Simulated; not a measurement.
# P8Sc6Ir2, a composed functional: a self-consistent calculation at fixed positions

Program: an electronic-structure code (development build), plane waves with its own PAW datasets. The cell is disordered. It was generated, and needn't be a real material.

## Input

Lengths are in Å, energies in eV and positions fractional. Keys for the starting density, mixing and convergence are left out.

```yaml
crystal:
  lattice:
    - [5.822267, -0.110711, 0.071606]
    - [1.083546, 6.246795, 0.016283]
    - [0.322547, 0.210736, 7.238009]
  atoms:
    - { symbol: P, position: [0.517335, 0.776883, 0.630318] }
    - { symbol: P, position: [0.25336, 0.043368, 0.567695] }
    - { symbol: P, position: [0.913383, 0.078047, 0.450713] }
    - { symbol: P, position: [0.214899, 0.750049, 0.814114] }
    - { symbol: P, position: [0.000783, 0.220409, 0.818706] }
    - { symbol: P, position: [0.279008, 0.023168, 0.959291] }
    - { symbol: P, position: [0.564948, 0.777229, 0.925149] }
    - { symbol: P, position: [0.868008, 0.7304, 0.731261] }
    - { symbol: Sc, position: [0.59593, 0.451312, 0.454777] }
    - { symbol: Sc, position: [0.5383, 0.071366, 0.287465] }
    - { symbol: Sc, position: [0.663167, 0.39916, 0.034533] }
    - { symbol: Sc, position: [0.153057, 0.363983, 0.108751] }
    - { symbol: Sc, position: [0.29817, 0.740631, 0.220636] }
    - { symbol: Sc, position: [0.61154, 0.119167, 0.740069] }
    - { symbol: Ir, position: [0.066141, 0.404362, 0.52952] }
    - { symbol: Ir, position: [0.848502, 0.742262, 0.149512] }
kpoints:
  mp_grid: { grid: [3, 3, 3], shift: [0.0, 0.0, 0.0] }
magnetization:
  spin_polarized: false
scf:
  occupations: { method: tetrahedron }
  lower_state_search: "off"
hamiltonian:
  pseudopotentials: { kind: paw }
  xc: { exchange: r2scan, correlation: pbe }
basis:
  ecutwfc: 500
```

## Result

- Free energy: -42807.3789 eV per cell, -2675.4612 eV per atom (its zero depends on the PAW datasets)
- Valence electrons: 140
- k-points at the start of the run: 14
- Spin: not polarised

Electrons near each atom are the smooth valence density's integral over a sphere (radii in Å: P 1.39, Sc 1.40, Ir 1.40). The spheres may overlap, only waves up to 11 Å⁻¹ are summed, and the values aren't ionic charges.

| Atom | Electrons |
|---|---|
| P 1 | 5.60 |
| P 2 | 5.35 |
| P 3 | 4.83 |
| P 4 | 5.29 |
| P 5 | 5.10 |
| P 6 | 5.55 |
| P 7 | 5.85 |
| P 8 | 5.09 |
| Sc 9 | 9.70 |
| Sc 10 | 9.83 |
| Sc 11 | 9.79 |
| Sc 12 | 9.72 |
| Sc 13 | 9.76 |
| Sc 14 | 10.05 |
| Ir 15 | 16.05 |
| Ir 16 | 16.03 |

Long-wave Fourier components of the smooth valence density, as its integral over the cell times exp(-iG·r), in electrons:

| h k l | d, Å | Re | Im |
|---|---|---|---|
| 0 0 1 | 7.233 | 0.60 | -11.7 |
| 0 1 0 | 6.263 | -8.18 | -1.84 |
| 1 0 0 | 5.748 | -1.49 | 6.44 |
| 0 1 1 | 4.809 | 13.0 | 20.4 |
| 0 1 -1 | 4.665 | -6.94 | 5.71 |
| 1 0 1 | 4.616 | -2.32 | 5.08 |
| 1 1 0 | 4.593 | -16.8 | -0.66 |
| 1 0 -1 | 4.393 | -1.08 | 3.34 |
| 1 1 1 | 3.993 | 6.12 | 5.43 |
| 1 -1 0 | 3.950 | -11.3 | -0.17 |
| 1 1 -1 | 3.771 | -4.69 | -0.48 |
| 0 0 2 | 3.617 | 2.41 | -18.4 |
| 1 -1 1 | 3.490 | 1.04 | -14.4 |
| 1 -1 -1 | 3.444 | 12.1 | -5.10 |

This state isn't known to be the ground state.
